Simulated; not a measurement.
# Fe2Cl2Mn2, PBE: a self-consistent calculation at fixed positions

Program: an electronic-structure code (development build), plane waves with its own PAW datasets. The cell is a known structure type with other elements put in, at an estimated volume. It was generated, and needn't be a real material.

## Input

Lengths are in Å, energies in eV and positions fractional. Keys for the starting density, mixing and convergence are left out.

```yaml
crystal:
  lattice:
    - [3.915642, 0.0, 0.0]
    - [0.0, 3.915642, 0.0]
    - [0.0, 0.0, 6.271367]
  atoms:
    - { symbol: Fe, position: [0.0, 0.0, 0.0] }
    - { symbol: Fe, position: [0.5, 0.5, 0.0] }
    - { symbol: Cl, position: [0.0, 0.5, 0.746] }
    - { symbol: Cl, position: [0.5, 0.0, 0.254] }
    - { symbol: Mn, position: [0.0, 0.5, 0.3293] }
    - { symbol: Mn, position: [0.5, 0.0, 0.6707] }
kpoints:
  mp_grid: { grid: [5, 5, 3], shift: [0.5, 0.5, 0.0] }
magnetization:
  spin_polarized: false
scf:
  occupations: { method: fermi_dirac }
  lower_state_search: "off"
hamiltonian:
  pseudopotentials: { kind: paw }
  xc: pbe
basis:
  ecutwfc: 420
```

## Result

- Free energy: -18909.2807 eV per cell, -3151.5468 eV per atom (its zero depends on the PAW datasets)
- Energy extrapolated to zero smearing: -18908.9769 eV per cell
- Valence electrons: 76
- k-points at the start of the run: 12
- Spin: not polarised

Electrons near each atom are the smooth valence density's integral over a sphere (radii in Å: Fe 1.40, Cl 1.28, Mn 1.40). The spheres may overlap, only waves up to 11 Å⁻¹ are summed, and the values aren't ionic charges.

| Atom | Electrons |
|---|---|
| Fe 1 | 15.51 |
| Fe 2 | 15.51 |
| Cl 3 | 6.25 |
| Cl 4 | 6.25 |
| Mn 5 | 14.03 |
| Mn 6 | 14.03 |

Long-wave Fourier components of the smooth valence density, as its integral over the cell times exp(-iG·r), in electrons:

| h k l | d, Å | Re | Im |
|---|---|---|---|
| 0 0 1 | 6.271 | 16.1 | 0.00 |
| 0 1 1 | 3.321 | 0.00 | 11.7 |
| 0 1 -1 | 3.321 | 0.00 | -11.7 |
| 1 0 1 | 3.321 | 0.00 | -11.7 |
| 1 0 -1 | 3.321 | 0.00 | 11.7 |
| 0 0 2 | 3.136 | 4.55 | 0.00 |
| 1 1 0 | 2.769 | -4.02 | 0.00 |
| 1 -1 0 | 2.769 | -4.02 | 0.00 |
| 1 1 1 | 2.533 | 29.4 | 0.00 |
| 1 1 -1 | 2.533 | 29.4 | 0.00 |
| 1 -1 1 | 2.533 | 29.4 | 0.00 |
| 1 -1 -1 | 2.533 | 29.4 | 0.00 |
| 0 1 2 | 2.448 | 0.00 | -14.7 |
| 0 1 -2 | 2.448 | 0.00 | 14.7 |

This state isn't known to be the ground state.
